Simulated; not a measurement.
# Se6Gd2Y2Hg2, PBE: a self-consistent calculation at fixed positions

Program: an electronic-structure code (development build), plane waves with its own PAW datasets. The cell is disordered. It was generated, and needn't be a real material.

## Input

Lengths are in Å, energies in eV and positions fractional. Keys for the starting density, mixing and convergence are left out.

```yaml
crystal:
  lattice:
    - [7.828414, -0.096453, 0.255173]
    - [0.023267, 6.75437, -1.011529]
    - [1.062179, -1.458206, 6.610154]
  atoms:
    - { symbol: Se, position: [0.592578, 0.758249, 0.046657] }
    - { symbol: Se, position: [0.166775, 0.808026, 0.652867] }
    - { symbol: Se, position: [0.814391, 0.421146, 0.83741] }
    - { symbol: Se, position: [0.32813, 0.052412, 0.956857] }
    - { symbol: Gd, position: [0.594196, 0.774854, 0.543334] }
    - { symbol: Gd, position: [0.199091, 0.511492, 0.912316] }
    - { symbol: "Y", position: [0.540182, 0.244229, 0.459749] }
    - { symbol: "Y", position: [0.978796, 0.42622, 0.386736] }
    - { symbol: Se, position: [0.276787, 0.913171, 0.28522] }
    - { symbol: Se, position: [0.514559, 0.389671, 0.084213] }
    - { symbol: Hg, position: [0.774531, 0.059217, 0.927934] }
    - { symbol: Hg, position: [0.903115, 0.88301, 0.200782] }
kpoints:
  mp_grid: { grid: [3, 3, 3], shift: [0.0, 0.5, 0.5] }
magnetization:
  spin_polarized: false
scf:
  occupations: { method: fermi_dirac }
  lower_state_search: "off"
hamiltonian:
  pseudopotentials: { kind: paw }
  xc: pbe
basis:
  ecutwfc: 420
```

## Result

- Free energy: -86792.3209 eV per cell, -7232.6934 eV per atom (its zero depends on the PAW datasets)
- Energy extrapolated to zero smearing: -86791.3375 eV per cell
- Valence electrons: 194
- k-points at the start of the run: 14
- Spin: not polarised

Electrons near each atom are the smooth valence density's integral over a sphere (radii in Å: Se 1.40, Gd 1.40, Y 1.40, Hg 1.40). The spheres may overlap, only waves up to 11 Å⁻¹ are summed, and the values aren't ionic charges.

| Atom | Electrons |
|---|---|
| Se 1 | 14.99 |
| Se 2 | 14.89 |
| Se 3 | 14.95 |
| Se 4 | 14.90 |
| Gd 5 | 15.79 |
| Gd 6 | 15.79 |
| Y 7 | 8.74 |
| Y 8 | 8.69 |
| Se 9 | 14.89 |
| Se 10 | 15.02 |
| Hg 11 | 18.61 |
| Hg 12 | 18.59 |

Long-wave Fourier components of the smooth valence density, as its integral over the cell times exp(-iG·r), in electrons:

| h k l | d, Å | Re | Im |
|---|---|---|---|
| 1 0 0 | 7.679 | -13.7 | 8.58 |
| 0 1 0 | 6.380 | 17.3 | 23.8 |
| 0 0 1 | 6.286 | 40.7 | -2.37 |
| 0 1 -1 | 5.582 | -6.42 | 1.05 |
| 1 0 1 | 5.415 | -6.29 | 13.8 |
| 1 1 0 | 5.053 | 7.26 | 0.56 |
| 1 -1 1 | 4.809 | 1.66 | -16.0 |
| 1 -1 0 | 4.774 | -9.98 | -5.74 |
| 1 0 -1 | 4.453 | -6.21 | 3.45 |
| 1 1 -1 | 4.270 | -2.46 | 15.5 |
| 0 1 1 | 3.844 | 7.47 | -29.4 |
| 2 0 0 | 3.840 | -18.5 | -2.97 |
| 1 1 1 | 3.673 | 5.44 | 14.9 |
| 2 0 1 | 3.608 | -7.17 | -8.65 |

This state isn't known to be the ground state.
